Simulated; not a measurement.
# Al2H6, r2SCAN: a self-consistent calculation at fixed positions

Program: an electronic-structure code (development build), plane waves with its own PAW datasets. The cell is strained, with displaced atoms. It was generated, and needn't be a real material.

## Input

Lengths are in Å, energies in eV and positions fractional. Keys for the starting density, mixing and convergence are left out.

```yaml
crystal:
  lattice:
    - [4.263417, -0.003974, -0.003309]
    - [-2.13515, 3.711702, 0.036413]
    - [-2.13579, 1.274146, 3.846653]
  atoms:
    - { symbol: Al, position: [0.978845, 0.001898, 0.984596] }
    - { symbol: Al, position: [0.471191, 0.442454, 0.494271] }
    - { symbol: H, position: [0.892275, 0.760069, 0.729099] }
    - { symbol: H, position: [0.259802, 0.38249, 0.758429] }
    - { symbol: H, position: [0.621991, 0.129695, 0.734658] }
    - { symbol: H, position: [0.136261, 0.260855, 0.260721] }
    - { symbol: H, position: [0.721346, 0.657256, 0.240376] }
    - { symbol: H, position: [0.336022, 0.856229, 0.224796] }
kpoints:
  mp_grid: { grid: [5, 5, 5], shift: [0.5, 0.0, 0.5] }
magnetization:
  spin_polarized: false
scf:
  occupations: { method: methfessel_paxton, width: 0.0159 }
  lower_state_search: "off"
hamiltonian:
  pseudopotentials: { kind: paw }
  xc: r2scan
basis:
  ecutwfc: 500
```

## Result

- Free energy: -1176.0448 eV per cell, -147.0056 eV per atom (its zero depends on the PAW datasets)
- Energy extrapolated to zero smearing: -1176.0448 eV per cell
- Valence electrons: 12
- k-points at the start of the run: 63
- Spin: not polarised

Electrons near each atom are the smooth valence density's integral over a sphere (radii in Å: Al 1.40, H 0.66). The spheres may overlap, only waves up to 11 Å⁻¹ are summed, and the values aren't ionic charges.

| Atom | Electrons |
|---|---|
| Al 1 | 2.71 |
| Al 2 | 2.95 |
| H 3 | 0.73 |
| H 4 | 0.78 |
| H 5 | 0.86 |
| H 6 | 0.84 |
| H 7 | 0.82 |
| H 8 | 0.77 |

Long-wave Fourier components of the smooth valence density, as its integral over the cell times exp(-iG·r), in electrons:

| h k l | d, Å | Re | Im |
|---|---|---|---|
| 0 0 1 | 3.833 | -0.03 | 0.03 |
| 1 -1 -1 | 3.533 | -0.30 | 0.41 |
| 1 0 0 | 3.525 | -0.02 | -0.33 |
| 0 1 0 | 3.511 | 0.06 | -0.07 |
| 0 1 1 | 3.144 | 1.84 | 0.42 |
| 1 0 -1 | 3.096 | 1.66 | -0.13 |
| 1 -1 0 | 3.096 | 1.85 | 0.02 |
| 1 -1 -2 | 2.282 | -0.42 | -0.39 |
| 1 0 1 | 2.277 | -0.77 | -0.16 |
| 0 1 -1 | 2.252 | -0.74 | 0.09 |
| 1 -2 -1 | 2.141 | -1.42 | 0.08 |
| 1 1 0 | 2.137 | -1.49 | 0.20 |
| 2 -1 -1 | 2.132 | -2.13 | -0.36 |
| 0 1 2 | 1.971 | 0.36 | -0.16 |

This state isn't known to be the ground state.
